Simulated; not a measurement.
# TlBiS2, a composed functional: a self-consistent calculation at fixed positions

Program: an electronic-structure code (development build), plane waves with its own PAW datasets. The cell is strained, with displaced atoms. It was generated, and needn't be a real material.

## Input

Lengths are in Å, energies in eV and positions fractional. Keys for the starting density, mixing and convergence are left out.

```yaml
crystal:
  lattice:
    - [2.10149, 3.645346, 0.014456]
    - [-2.124828, 3.658821, 0.010724]
    - [0.014409, -2.408897, 7.514573]
  atoms:
    - { symbol: Tl, position: [0.506859, 0.575164, 0.501425] }
    - { symbol: Bi, position: [0.021964, 0.00905, 0.96714] }
    - { symbol: S, position: [0.222834, 0.238484, 0.790031] }
    - { symbol: S, position: [0.748061, 0.758114, 0.247762] }
kpoints:
  mp_grid: { grid: [5, 5, 3], shift: [0.0, 0.5, 0.5] }
magnetization:
  spin_polarized: false
scf:
  occupations: { method: fermi_dirac, width: 0.0195 }
  lower_state_search: "off"
hamiltonian:
  pseudopotentials: { kind: paw }
  xc: { exchange: { rpw86: 0.36, pbe: 0.64 }, correlation: pbe }
basis:
  ecutwfc: 420
```

## Result

- Free energy: -25716.5637 eV per cell, -6429.1409 eV per atom (its zero depends on the PAW datasets)
- Energy extrapolated to zero smearing: -25716.5637 eV per cell
- Valence electrons: 40
- k-points at the start of the run: 38
- Spin: not polarised

Electrons near each atom are the smooth valence density's integral over a sphere (radii in Å: Tl 1.40, Bi 1.40, S 1.32). The spheres may overlap, only waves up to 11 Å⁻¹ are summed, and the values aren't ionic charges.

| Atom | Electrons |
|---|---|
| Tl 1 | 11.17 |
| Bi 2 | 12.66 |
| S 3 | 5.33 |
| S 4 | 5.10 |

Long-wave Fourier components of the smooth valence density, as its integral over the cell times exp(-iG·r), in electrons:

| h k l | d, Å | Re | Im |
|---|---|---|---|
| 0 0 1 | 7.523 | 2.77 | 2.53 |
| 0 0 2 | 3.761 | 10.4 | 5.26 |
| 0 1 0 | 3.622 | 2.37 | 3.20 |
| 1 0 0 | 3.604 | 1.52 | -0.85 |
| 1 1 -1 | 3.601 | -0.51 | 0.00 |
| 0 1 -1 | 3.487 | 9.44 | -6.72 |
| 1 1 0 | 3.482 | 9.28 | -6.34 |
| 1 0 -1 | 3.466 | 10.1 | -4.61 |
| 0 1 1 | 3.078 | 19.7 | -2.68 |
| 1 0 1 | 3.070 | 20.6 | 0.02 |
| 1 1 -2 | 3.056 | 17.5 | -6.07 |
| 1 1 1 | 2.849 | 1.77 | 3.37 |
| 0 1 -2 | 2.844 | -0.80 | -0.88 |
| 1 0 -2 | 2.830 | -1.74 | -4.23 |

This state isn't known to be the ground state.
